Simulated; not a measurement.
# H3CaNi, r2SCAN: a self-consistent calculation at fixed positions

Program: an electronic-structure code (development build), plane waves with its own PAW datasets. The cell matches entry 1528847 of the Crystallography Open Database, at 1.013 times its volume per atom.

## Input

Lengths are in Å, energies in eV and positions fractional. Keys for the starting density, mixing and convergence are left out.

```yaml
crystal:
  lattice:
    - [3.56623913, 0.0, 0.0]
    - [0.0, 3.56623913, 0.0]
    - [0.0, 0.0, 3.56623913]
  atoms:
    - { symbol: H, position: [0.5, 0.0, 0.0] }
    - { symbol: H, position: [0.0, 0.5, 0.0] }
    - { symbol: H, position: [0.0, 0.0, 0.5] }
    - { symbol: Ca, position: [0.5, 0.5, 0.5] }
    - { symbol: Ni, position: [0.0, 0.0, 0.0] }
kpoints:
  mp_grid: { grid: [5, 5, 5], shift: [0.0, 0.0, 0.0] }
magnetization:
  spin_polarized: false
scf:
  occupations: { method: gaussian, width: 0.0161 }
  lower_state_search: "off"
hamiltonian:
  pseudopotentials: { kind: paw }
  xc: r2scan
basis:
  ecutwfc: 500
```

## Result

- Free energy: -7717.2260 eV per cell, -1543.4452 eV per atom (its zero depends on the PAW datasets)
- Energy extrapolated to zero smearing: -7717.2251 eV per cell
- Valence electrons: 31
- k-points at the start of the run: 10
- Spin: not polarised

Electrons near each atom are the smooth valence density's integral over a sphere (radii in Å: H 0.66, Ca 1.40, Ni 1.38). The spheres may overlap, only waves up to 11 Å⁻¹ are summed, and the values aren't ionic charges.

| Atom | Electrons |
|---|---|
| H 1 | 0.69 |
| H 2 | 0.69 |
| H 3 | 0.69 |
| Ca 4 | 8.55 |
| Ni 5 | 17.90 |

Long-wave Fourier components of the smooth valence density, as its integral over the cell times exp(-iG·r), in electrons:

| h k l | d, Å | Re | Im |
|---|---|---|---|
| 0 0 1 | 3.566 | 9.10 | 0.00 |
| 0 1 0 | 3.566 | 9.10 | 0.00 |
| 1 0 0 | 3.566 | 9.10 | 0.00 |
| 0 1 1 | 2.522 | 16.6 | 0.00 |
| 0 1 -1 | 2.522 | 16.6 | 0.00 |
| 1 0 1 | 2.522 | 16.6 | 0.00 |
| 1 0 -1 | 2.522 | 16.6 | 0.00 |
| 1 1 0 | 2.522 | 16.6 | 0.00 |
| 1 -1 0 | 2.522 | 16.6 | 0.00 |
| 1 1 1 | 2.059 | 5.56 | 0.00 |
| 1 1 -1 | 2.059 | 5.56 | 0.00 |
| 1 -1 1 | 2.059 | 5.56 | 0.00 |
| 1 -1 -1 | 2.059 | 5.56 | 0.00 |
| 0 0 2 | 1.783 | 13.5 | 0.00 |

This state isn't known to be the ground state.
